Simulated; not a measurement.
# LuB2Co3, r2SCAN +U with spin-orbit coupling: a self-consistent calculation at fixed positions

Program: an electronic-structure code (development build), plane waves with its own PAW datasets. The cell matches entry 1510620 of the Crystallography Open Database, at 0.976 times its volume per atom.

## Input

Lengths are in Å, energies in eV and positions fractional. Keys for the starting density, mixing and convergence are left out.

```yaml
crystal:
  lattice:
    - [4.919275, 0.0, 0.0]
    - [-2.459637, 4.260217, 0.0]
    - [0.0, 0.0, 3.010687]
  atoms:
    - { symbol: Lu, position: [0.0, 0.0, 0.0] }
    - { symbol: B, position: [0.3333, 0.6667, 0.0] }
    - { symbol: B, position: [0.6666, 0.3333, 0.0] }
    - { symbol: Co, position: [0.5, 0.0, 0.5], spin: 3, spin_axis: [0.0, 0.0, 1.0] }
    - { symbol: Co, position: [0.5, 0.5, 0.5], spin: -3, spin_axis: [0.0, 0.0, 1.0] }
    - { symbol: Co, position: [0.0, 0.5, 0.5], spin: 3, spin_axis: [0.0, 0.0, 1.0] }
kpoints:
  mp_grid: { grid: [4, 4, 6], shift: [0.0, 0.0, 0.0] }
magnetization:
  noncollinear: true
  spin_orbit: true
scf:
  occupations: { method: cold, width: 0.0178 }
hamiltonian:
  pseudopotentials: { kind: paw_fr }
  xc: r2scan
  hubbard:
    projectors: all-electron-ortho-atomic
    sites: [{ species: Co, l: d, u: 2.8, j: 0.44 }]
basis:
  ecutwfc: 500
```

## Result

- Free energy: -30420.2254 eV per cell, -5070.0376 eV per atom (its zero depends on the PAW datasets)
- Energy extrapolated to zero smearing: -30420.2254 eV per cell
- Valence electrons: 82
- k-points at the start of the run: 64
- Spin: spinor wavefunctions
- Total spin moment of the cell: about (0.0, 0.0, 1.0) μB

Electrons near each atom are the smooth valence density's integral over a sphere (radii in Å: Lu 1.40, B 1.15, Co 1.39). The spheres may overlap, only waves up to 11 Å⁻¹ are summed, and the values aren't ionic charges. The spin moments are the program's own, under a smooth weight round each atom that overlaps its neighbours', so an atom can show some of a neighbour's spin and they needn't add up to the total.

| Atom | Electrons | Spin moment (x, y, z), μB |
|---|---|---|
| Lu 1 | 22.98 | 0.00, 0.00, -0.08 |
| B 2 | 3.15 | 0.00, 0.00, 0.03 |
| B 3 | 3.15 | 0.00, 0.00, 0.03 |
| Co 4 | 17.49 | 0.00, 0.00, 1.21 |
| Co 5 | 17.50 | 0.00, 0.00, -1.20 |
| Co 6 | 17.49 | 0.00, 0.00, 1.21 |

Eigenvalues of the Hubbard occupation matrices (spin and orbital together):

- Co 4 3d: 0.25 0.42 0.78 0.82 0.85 0.88 0.92 0.93 0.94 0.96
- Co 5 3d: 0.30 0.39 0.77 0.83 0.87 0.90 0.92 0.92 0.93 0.94
- Co 6 3d: 0.25 0.42 0.78 0.82 0.85 0.88 0.92 0.93 0.94 0.96

Long-wave Fourier components of the smooth valence density, as its integral over the cell times exp(-iG·r), in electrons:

| h k l | d, Å | Re | Im |
|---|---|---|---|
| 1 0 0 | 4.260 | 3.76 | 0.00 |
| 0 1 0 | 4.260 | 3.76 | 0.00 |
| 1 -1 0 | 4.260 | 3.76 | 0.00 |
| 0 0 1 | 3.011 | -17.9 | 0.00 |
| 1 1 0 | 2.460 | 5.60 | 0.00 |
| 2 -1 0 | 2.460 | 5.57 | 0.00 |
| 1 -2 0 | 2.460 | 5.57 | 0.00 |
| 1 0 1 | 2.459 | 25.3 | 0.00 |
| 1 0 -1 | 2.459 | 25.3 | 0.00 |
| 0 1 1 | 2.459 | 25.3 | 0.00 |
| 0 1 -1 | 2.459 | 25.3 | 0.00 |
| 1 -1 1 | 2.459 | 25.3 | 0.00 |
| 1 -1 -1 | 2.459 | 25.3 | 0.00 |
| 2 0 0 | 2.130 | 42.9 | 0.00 |

This state isn't known to be the ground state.
